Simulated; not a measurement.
# SeCs2Cl5, PBE: a self-consistent calculation at fixed positions

Program: an electronic-structure code (development build), plane waves with its own PAW datasets. The cell is a crystal's, with a point defect. It was generated, and needn't be a real material.

## Input

Lengths are in Å, energies in eV and positions fractional. Keys for the starting density, mixing and convergence are left out.

```yaml
crystal:
  lattice:
    - [0.008241, 5.032532, 5.078723]
    - [5.07627, -0.004179, 5.091142]
    - [5.002478, 4.97116, 0.069613]
  atoms:
    - { symbol: Se, position: [0.012239, 0.982131, 0.000254] }
    - { symbol: Cs, position: [0.241729, 0.283254, 0.243985] }
    - { symbol: Cs, position: [0.730388, 0.778007, 0.733537] }
    - { symbol: Cl, position: [0.240299, 0.804565, 0.19349] }
    - { symbol: Cl, position: [0.235889, 0.75781, 0.769792] }
    - { symbol: Cl, position: [0.767532, 0.268618, 0.739538] }
    - { symbol: Cl, position: [0.24908, 0.219142, 0.770728] }
    - { symbol: Cl, position: [0.770889, 0.730544, 0.2505] }
kpoints:
  mp_grid: { grid: [3, 3, 3], shift: [0.0, 0.0, 0.5] }
magnetization:
  spin_polarized: false
scf:
  occupations: { method: gaussian, width: 0.21 }
  lower_state_search: "off"
hamiltonian:
  pseudopotentials: { kind: paw }
  xc: pbe
basis:
  ecutwfc: 420
```

## Result

- Free energy: -22215.8877 eV per cell, -2776.9860 eV per atom (its zero depends on the PAW datasets)
- Energy extrapolated to zero smearing: -22215.8381 eV per cell
- Valence electrons: 69
- k-points at the start of the run: 14
- Spin: not polarised

Electrons near each atom are the smooth valence density's integral over a sphere (radii in Å: Se 1.40, Cs 1.40, Cl 1.28). The spheres may overlap, only waves up to 11 Å⁻¹ are summed, and the values aren't ionic charges.

| Atom | Electrons |
|---|---|
| Se 1 | 15.11 |
| Cs 2 | 6.70 |
| Cs 3 | 6.70 |
| Cl 4 | 6.33 |
| Cl 5 | 6.25 |
| Cl 6 | 6.19 |
| Cl 7 | 6.21 |
| Cl 8 | 6.18 |

Long-wave Fourier components of the smooth valence density, as its integral over the cell times exp(-iG·r), in electrons:

| h k l | d, Å | Re | Im |
|---|---|---|---|
| 0 1 0 | 5.842 | 15.7 | 7.17 |
| 1 1 1 | 5.835 | 17.5 | 6.45 |
| 1 0 0 | 5.824 | 15.8 | -6.94 |
| 0 0 1 | 5.729 | 16.6 | 6.21 |
| 1 1 0 | 5.049 | 7.08 | -1.90 |
| 0 1 1 | 5.034 | 18.5 | 4.58 |
| 1 0 1 | 5.003 | 7.84 | -6.48 |
| 1 2 1 | 3.595 | 15.1 | -3.54 |
| 2 1 1 | 3.575 | 7.03 | 0.81 |
| 1 -1 0 | 3.572 | 15.1 | -4.12 |
| 1 0 -1 | 3.536 | 15.2 | -3.58 |
| 0 1 -1 | 3.534 | 7.79 | 1.20 |
| 1 1 2 | 3.526 | 15.7 | -0.18 |
| 2 2 1 | 3.061 | 9.73 | 4.11 |

This state isn't known to be the ground state.
